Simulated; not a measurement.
# ZnNiCu2, LDA: a self-consistent calculation at fixed positions

Program: an electronic-structure code (development build), plane waves with its own PAW datasets. The cell is strained, with displaced atoms. It was generated, and needn't be a real material.

## Input

Lengths are in Å, energies in eV and positions fractional. Keys for the starting density, mixing and convergence are left out.

```yaml
crystal:
  lattice:
    - [3.638103, -0.055091, 0.033166]
    - [-0.055091, 3.555888, -0.078193]
    - [0.033166, -0.078193, 3.546851]
  atoms:
    - { symbol: Zn, position: [0.479659, 0.500655, 0.005809] }
    - { symbol: Ni, position: [0.992975, 0.00694, 0.998548] }
    - { symbol: Cu, position: [0.032995, 0.510484, 0.523097] }
    - { symbol: Cu, position: [0.480329, 0.019758, 0.499914] }
kpoints:
  mp_grid: { grid: [5, 5, 5], shift: [0.5, 0.5, 0.0] }
magnetization:
  spin_polarized: false
scf:
  occupations: { method: fermi_dirac }
  lower_state_search: "off"
hamiltonian:
  pseudopotentials: { kind: paw }
  xc: lda
basis:
  ecutwfc: 420
```

## Result

- Free energy: -22131.4049 eV per cell, -5532.8512 eV per atom (its zero depends on the PAW datasets)
- Energy extrapolated to zero smearing: -22131.3843 eV per cell
- Valence electrons: 68
- k-points at the start of the run: 63
- Spin: not polarised

Electrons near each atom are the smooth valence density's integral over a sphere (radii in Å: Zn 1.40, Ni 1.38, Cu 1.40). The spheres may overlap, only waves up to 11 Å⁻¹ are summed, and the values aren't ionic charges.

| Atom | Electrons |
|---|---|
| Zn 1 | 11.77 |
| Ni 2 | 17.91 |
| Cu 3 | 18.96 |
| Cu 4 | 18.95 |

Long-wave Fourier components of the smooth valence density, as the integral over the cell of the density times exp(-iG·r), in electrons:

| h k l | d, Å | Re | Im |
|---|---|---|---|
| 1 0 0 | 3.636 | 5.37 | -5.73 |
| 0 1 0 | 3.552 | 5.39 | -1.51 |
| 0 0 1 | 3.544 | -7.18 | 2.05 |
| 1 -1 0 | 2.580 | -6.28 | 0.71 |
| 0 1 -1 | 2.565 | 4.88 | 1.83 |
| 1 0 1 | 2.560 | 5.57 | 6.28 |
| 1 0 -1 | 2.516 | 4.80 | 1.65 |
| 1 1 0 | 2.504 | -6.20 | 4.53 |
| 0 1 1 | 2.456 | 4.52 | -1.25 |
| 1 -1 1 | 2.131 | 40.5 | 1.26 |
| 1 1 -1 | 2.063 | 40.3 | -0.56 |
| 1 -1 -1 | 2.043 | 39.7 | 4.77 |
| 1 1 1 | 2.027 | 38.9 | -3.99 |
| 2 0 0 | 1.818 | 34.9 | 0.67 |

This state isn't known to be the ground state. Spin polarisation was switched off, and a magnetic state may lie much lower.
